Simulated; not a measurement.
# I2Se6Yb2, a composed functional: a self-consistent calculation at fixed positions

Program: an electronic-structure code (development build), plane waves with its own PAW datasets. The cell is a known structure type with other elements put in, at an estimated volume. It was generated, and needn't be a real material.

## Input

Lengths are in Å, energies in eV and positions fractional. Keys for the starting density, mixing and convergence are left out.

```yaml
crystal:
  lattice:
    - [4.159946, 0.0, 0.0]
    - [2.079973, -6.818212, 0.0]
    - [0.0, 0.0, -10.310978]
  atoms:
    - { symbol: I, position: [0.7494, 0.5012, 0.75] }
    - { symbol: I, position: [0.2506, 0.4988, 0.25] }
    - { symbol: Se, position: [0.35482, 0.29036, 0.93481] }
    - { symbol: Se, position: [0.64518, 0.70964, 0.43481] }
    - { symbol: Se, position: [0.64518, 0.70964, 0.06519] }
    - { symbol: Se, position: [0.35482, 0.29036, 0.56519] }
    - { symbol: Se, position: [0.09061, 0.81878, 0.75] }
    - { symbol: Se, position: [0.90939, 0.18122, 0.25] }
    - { symbol: Yb, position: [0.0, 0.0, 0.0] }
    - { symbol: Yb, position: [0.0, 0.0, 0.5] }
kpoints:
  mp_grid: { grid: [5, 3, 2], shift: [0.5, 0.0, 0.5] }
magnetization:
  spin_polarized: false
scf:
  occupations: { method: fermi_dirac }
  lower_state_search: standard
hamiltonian:
  pseudopotentials: { kind: paw }
  xc: { exchange: r2scan, correlation: pbe }
basis:
  ecutwfc: 500
```

## Result

- Free energy: -75531.3643 eV per cell, -7553.1364 eV per atom (its zero depends on the PAW datasets)
- Energy extrapolated to zero smearing: -75531.1445 eV per cell
- Valence electrons: 178
- k-points at the start of the run: 8
- Spin: not polarised

Electrons near each atom are the smooth valence density's integral over a sphere (radii in Å: I 1.40, Se 1.40, Yb 1.40). The spheres may overlap, only waves up to 11 Å⁻¹ are summed, and the values aren't ionic charges.

| Atom | Electrons |
|---|---|
| I 1 | 14.81 |
| I 2 | 14.81 |
| Se 3 | 14.87 |
| Se 4 | 14.87 |
| Se 5 | 14.87 |
| Se 6 | 14.87 |
| Se 7 | 14.90 |
| Se 8 | 14.90 |
| Yb 9 | 21.90 |
| Yb 10 | 21.90 |

Long-wave Fourier components of the smooth valence density, as its integral over the cell times exp(-iG·r), in electrons:

| h k l | d, Å | Re | Im |
|---|---|---|---|
| 0 1 0 | 6.818 | 11.0 | 0.00 |
| 0 1 1 | 5.687 | -4.05 | 0.00 |
| 0 1 -1 | 5.687 | 4.05 | 0.00 |
| 0 0 2 | 5.155 | 23.7 | 0.00 |
| 0 1 2 | 4.112 | 43.1 | 0.00 |
| 0 1 -2 | 4.112 | 43.1 | 0.00 |
| 1 0 0 | 3.979 | 27.6 | 0.00 |
| 1 1 0 | 3.979 | 27.6 | 0.00 |
| 1 0 1 | 3.712 | 5.25 | 0.00 |
| 1 0 -1 | 3.712 | -5.25 | 0.00 |
| 1 1 1 | 3.712 | -5.25 | 0.00 |
| 1 1 -1 | 3.712 | 5.25 | 0.00 |
| 0 2 0 | 3.409 | 0.93 | 0.00 |
| 0 2 1 | 3.237 | -25.7 | 0.00 |

This state isn't known to be the ground state.
